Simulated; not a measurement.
# AgNMn3, a composed functional: a self-consistent calculation at fixed positions

Program: an electronic-structure code (development build), plane waves with its own PAW datasets. The cell is a slab in vacuum. It was generated, and needn't be a real material.

## Input

Lengths are in Å, energies in eV and positions fractional. Keys for the starting density, mixing and convergence are left out.

```yaml
crystal:
  lattice:
    - [5.710198, 0.0, 0.0]
    - [2.938881, -4.899626, 0.0]
    - [0.0, 0.0, 9.519222]
  atoms:
    - { symbol: Ag, position: [0.739664, 0.757197, 0.187597] }
    - { symbol: "N", position: [0.405217, 0.415665, 0.064992] }
    - { symbol: Mn, position: [0.214087, 0.279178, 0.187224] }
    - { symbol: Mn, position: [0.733969, 0.264906, 0.184996] }
    - { symbol: Mn, position: [0.21327, 0.766983, 0.176644] }
kpoints:
  mp_grid: { grid: [4, 4, 1], shift: [0.5, 0.5, 0.0] }
magnetization:
  spin_polarized: false
scf:
  occupations: { method: fermi_dirac }
  lower_state_search: "off"
hamiltonian:
  pseudopotentials: { kind: paw }
  xc: { exchange: r2scan, correlation: pbe }
basis:
  ecutwfc: 500
```

## Result

- Free energy: -19685.9407 eV per cell, -3937.1881 eV per atom (its zero depends on the PAW datasets)
- Energy extrapolated to zero smearing: -19685.8331 eV per cell
- Valence electrons: 69
- k-points at the start of the run: 8
- Spin: not polarised

Electrons near each atom are the smooth valence density's integral over a sphere (radii in Å: Ag 1.40, N 1.02, Mn 1.40). The spheres may overlap, only waves up to 11 Å⁻¹ are summed, and the values aren't ionic charges.

| Atom | Electrons |
|---|---|
| Ag 1 | 18.01 |
| N 2 | 4.67 |
| Mn 3 | 14.15 |
| Mn 4 | 14.19 |
| Mn 5 | 14.13 |

Long-wave Fourier components of the smooth valence density, as its integral over the cell times exp(-iG·r), in electrons:

| h k l | d, Å | Re | Im |
|---|---|---|---|
| 0 0 1 | 9.519 | 29.0 | -57.8 |
| 1 1 0 | 4.970 | -1.60 | 4.78 |
| 0 1 0 | 4.900 | -5.21 | 1.36 |
| 1 0 0 | 4.897 | -0.13 | 1.50 |
| 0 0 2 | 4.760 | -33.8 | -42.9 |
| 1 1 1 | 4.406 | 3.50 | 6.65 |
| 1 1 -1 | 4.406 | -0.76 | 1.17 |
| 0 1 1 | 4.356 | -1.75 | 2.49 |
| 0 1 -1 | 4.356 | -5.85 | -2.90 |
| 1 0 1 | 4.354 | 1.01 | -3.13 |
| 1 0 -1 | 4.354 | -4.62 | 0.38 |
| 1 1 2 | 3.438 | 7.40 | 1.46 |
| 1 1 -2 | 3.438 | 1.37 | 2.52 |
| 0 1 2 | 3.414 | -0.02 | 0.62 |

This state isn't known to be the ground state.
